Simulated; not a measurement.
# Sn2Rb4Au7, r2SCAN: a self-consistent calculation at fixed positions

Program: an electronic-structure code (development build), plane waves with its own PAW datasets. The cell is strained, with displaced atoms. It was generated, and needn't be a real material.

## Input

Lengths are in Å, energies in eV and positions fractional. Keys for the starting density, mixing and convergence are left out.

```yaml
crystal:
  lattice:
    - [6.920793, -0.015928, -0.016508]
    - [-3.474191, 5.988887, 0.015748]
    - [-3.488532, 2.013942, 9.783874]
  atoms:
    - { symbol: Sn, position: [0.478415, 0.558475, 0.350192] }
    - { symbol: Sn, position: [0.563051, 0.476423, 0.652042] }
    - { symbol: Rb, position: [0.827234, 0.1886, 0.451142] }
    - { symbol: Rb, position: [0.195262, 0.798015, 0.561245] }
    - { symbol: Au, position: [0.026574, 0.984067, 0.015023] }
    - { symbol: Au, position: [0.818201, 0.206531, 0.778299] }
    - { symbol: Au, position: [0.800644, 0.820105, 0.766017] }
    - { symbol: Au, position: [0.201717, 0.220139, 0.753329] }
    - { symbol: Au, position: [0.18937, 0.765322, 0.234106] }
    - { symbol: Au, position: [0.822464, 0.793198, 0.22409] }
    - { symbol: Au, position: [0.200838, 0.205246, 0.224317] }
    - { symbol: Rb, position: [0.664209, 0.287824, 0.065603] }
    - { symbol: Rb, position: [0.31686, 0.681577, 0.943708] }
kpoints:
  mp_grid: { grid: [3, 3, 2], shift: [0.5, 0.5, 0.5] }
magnetization:
  spin_polarized: false
scf:
  occupations: { method: fermi_dirac, width: 0.0562 }
  lower_state_search: "off"
hamiltonian:
  pseudopotentials: { kind: paw }
  xc: r2scan
basis:
  ecutwfc: 500
```

## Result

- Free energy: -117338.0780 eV per cell, -9026.0060 eV per atom (its zero depends on the PAW datasets)
- Energy extrapolated to zero smearing: -117338.0557 eV per cell
- Valence electrons: 197
- k-points at the start of the run: 9
- Spin: not polarised

Electrons near each atom are the smooth valence density's integral over a sphere (radii in Å: Sn 1.40, Rb 1.40, Au 1.40). The spheres may overlap, only waves up to 11 Å⁻¹ are summed, and the values aren't ionic charges.

| Atom | Electrons |
|---|---|
| Sn 1 | 12.30 |
| Sn 2 | 12.34 |
| Rb 3 | 7.46 |
| Rb 4 | 7.45 |
| Au 5 | 17.94 |
| Au 6 | 17.86 |
| Au 7 | 17.94 |
| Au 8 | 17.91 |
| Au 9 | 17.94 |
| Au 10 | 17.98 |
| Au 11 | 17.88 |
| Rb 12 | 7.45 |
| Rb 13 | 7.45 |

Long-wave Fourier components of the smooth valence density, as its integral over the cell times exp(-iG·r), in electrons:

| h k l | d, Å | Re | Im |
|---|---|---|---|
| 0 0 1 | 9.773 | 15.5 | -1.27 |
| 1 -1 -1 | 5.887 | 24.1 | -4.63 |
| 0 1 0 | 5.857 | 19.1 | 3.19 |
| 1 0 0 | 5.855 | 28.4 | -1.87 |
| 1 -1 0 | 5.544 | 54.9 | 1.14 |
| 0 1 1 | 5.543 | 53.0 | 1.37 |
| 1 0 -1 | 5.541 | 49.7 | -0.41 |
| 0 0 2 | 4.886 | -64.0 | -8.02 |
| 1 -1 -2 | 4.656 | -10.5 | 2.50 |
| 0 1 -1 | 4.628 | -4.84 | -1.46 |
| 1 0 1 | 4.626 | -4.33 | -4.16 |
| 0 1 2 | 4.192 | -0.07 | -1.97 |
| 1 0 -2 | 4.192 | -5.14 | 2.26 |
| 1 -1 1 | 4.183 | -6.89 | -2.92 |

This state isn't known to be the ground state.
